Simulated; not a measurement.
# Mg3Al6, HSE06: a self-consistent calculation at fixed positions

Program: an electronic-structure code (development build), plane waves with its own PAW datasets. The cell is a known structure type with other elements put in, then strained and with its atoms displaced. It was generated, and needn't be a real material.

## Input

Lengths are in Å, energies in eV and positions fractional. Keys for the starting density, mixing and convergence are left out.

```yaml
crystal:
  lattice:
    - [4.591592, -0.008907, 0.006746]
    - [-2.30351, 3.998926, -0.074025]
    - [0.009397, -0.11364, 6.385836]
  atoms:
    - { symbol: Mg, position: [0.504981, 0.513792, 0.169189] }
    - { symbol: Mg, position: [0.991914, 0.500901, 0.840156] }
    - { symbol: Mg, position: [0.504754, 0.99371, 0.496921] }
    - { symbol: Al, position: [0.861203, 0.175366, 0.17276] }
    - { symbol: Al, position: [0.665192, 0.836672, 0.836971] }
    - { symbol: Al, position: [0.841704, 0.683303, 0.50468] }
    - { symbol: Al, position: [0.167495, 0.838682, 0.166576] }
    - { symbol: Al, position: [0.318761, 0.158534, 0.829028] }
    - { symbol: Al, position: [0.16608, 0.319622, 0.502723] }
kpoints:
  mp_grid: { grid: [3, 3, 2], shift: [0, 0, 0] }
magnetization:
  spin_polarized: false
scf:
  occupations: { method: fermi_dirac, width: 0.053 }
hamiltonian:
  pseudopotentials: { kind: paw }
  xc: hse06
basis:
  ecutwfc: 420
```

## Result

The hybrid ran on the mesh above. Its free energy and density were then corrected to a 5×5×3 mesh, by adding the change that a PBE run showed between the two meshes.

- Free energy: -8993.0537 eV per cell, -999.2282 eV per atom (its zero depends on the PAW datasets)
- Valence electrons: 48
- k-points at the start of the run: 10
- Spin: not polarised

Electrons near each atom are the smooth valence density's integral over a sphere (radii in Å: Mg 1.40, Al 1.40). The spheres may overlap, only waves up to 11 Å⁻¹ are summed, and the values aren't ionic charges.

| Atom | Electrons |
|---|---|
| Mg 1 | 9.72 |
| Mg 2 | 9.73 |
| Mg 3 | 9.73 |
| Al 4 | 2.67 |
| Al 5 | 2.64 |
| Al 6 | 2.64 |
| Al 7 | 2.64 |
| Al 8 | 2.63 |
| Al 9 | 2.68 |

Long-wave Fourier components of the smooth valence density, as its integral over the cell times exp(-iG·r), in electrons:

| h k l | d, Å | Re | Im |
|---|---|---|---|
| 0 0 1 | 6.383 | 0.13 | -0.39 |
| 0 1 0 | 3.993 | -6.48 | 1.03 |
| 1 -1 0 | 3.987 | -6.43 | 0.64 |
| 1 0 0 | 3.974 | -6.43 | 0.68 |
| 0 1 -1 | 3.440 | -14.2 | -0.02 |
| 1 -1 1 | 3.413 | 7.05 | -11.9 |
| 1 0 -1 | 3.397 | 7.24 | -11.5 |
| 1 -1 -1 | 3.351 | 5.46 | 10.9 |
| 1 0 1 | 3.351 | 6.96 | 11.6 |
| 0 1 1 | 3.332 | -13.2 | 0.19 |
| 0 0 2 | 3.191 | 0.30 | 0.65 |
| 0 1 -2 | 2.537 | 12.0 | 0.09 |
| 1 -1 2 | 2.516 | -6.42 | -11.0 |
| 1 0 -2 | 2.507 | -5.54 | -10.9 |

This state isn't known to be the ground state.
